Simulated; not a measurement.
# In, PBE: a self-consistent calculation at fixed positions

Program: an electronic-structure code (development build), plane waves with its own PAW datasets. The system is an isolated atom, molecule or cluster in a periodic box.

## Input

Lengths are in Å, energies in eV and positions fractional. Keys for the starting density, mixing and convergence are left out.

```yaml
crystal:
  lattice:
    - [7.748622, 0.0, 0.0]
    - [0.0, 5.492299, 0.0]
    - [0.0, 0.0, 7.463007]
  atoms:
    - { symbol: In, position: [0.59636, 0.847678, 0.046325] }
kpoints:
  mp_grid: { grid: [1, 1, 1], shift: [0.0, 0.0, 0.0] }
magnetization:
  spin_polarized: false
scf:
  occupations: { method: fermi_dirac }
  lower_state_search: "off"
hamiltonian:
  pseudopotentials: { kind: paw }
  xc: pbe
basis:
  ecutwfc: 420
```

## Result

- Free energy: -5595.6736 eV per cell, -5595.6736 eV per atom (its zero depends on the PAW datasets)
- Energy extrapolated to zero smearing: -5595.5612 eV per cell
- Valence electrons: 13
- k-points at the start of the run: 1
- Spin: not polarised

Electrons near each atom are the smooth valence density's integral over a sphere (radii in Å: In 1.40). The spheres may overlap, only waves up to 11 Å⁻¹ are summed, and the values aren't ionic charges.

| Atom | Electrons |
|---|---|
| In 1 | 11.22 |

Long-wave Fourier components of the smooth valence density, as its integral over the cell times exp(-iG·r), in electrons:

| h k l | d, Å | Re | Im |
|---|---|---|---|
| 1 0 0 | 7.749 | -9.56 | 6.62 |
| 0 0 1 | 7.463 | 11.1 | -3.32 |
| 0 1 0 | 5.492 | 6.19 | 8.79 |
| 1 0 1 | 5.375 | -6.56 | 8.21 |
| 1 0 -1 | 5.375 | -9.99 | 3.25 |
| 1 1 0 | 4.481 | -9.25 | -3.39 |
| 1 -1 0 | 4.481 | -0.08 | 9.85 |
| 0 1 1 | 4.423 | 7.71 | 6.06 |
| 0 1 -1 | 4.423 | 3.11 | 9.30 |
| 2 0 0 | 3.874 | 3.14 | -8.35 |
| 1 1 1 | 3.842 | -9.04 | -0.55 |
| 1 1 -1 | 3.842 | -7.25 | -5.42 |
| 1 -1 1 | 3.842 | 2.53 | 8.69 |
| 1 -1 -1 | 3.842 | -2.67 | 8.65 |

This state isn't known to be the ground state.
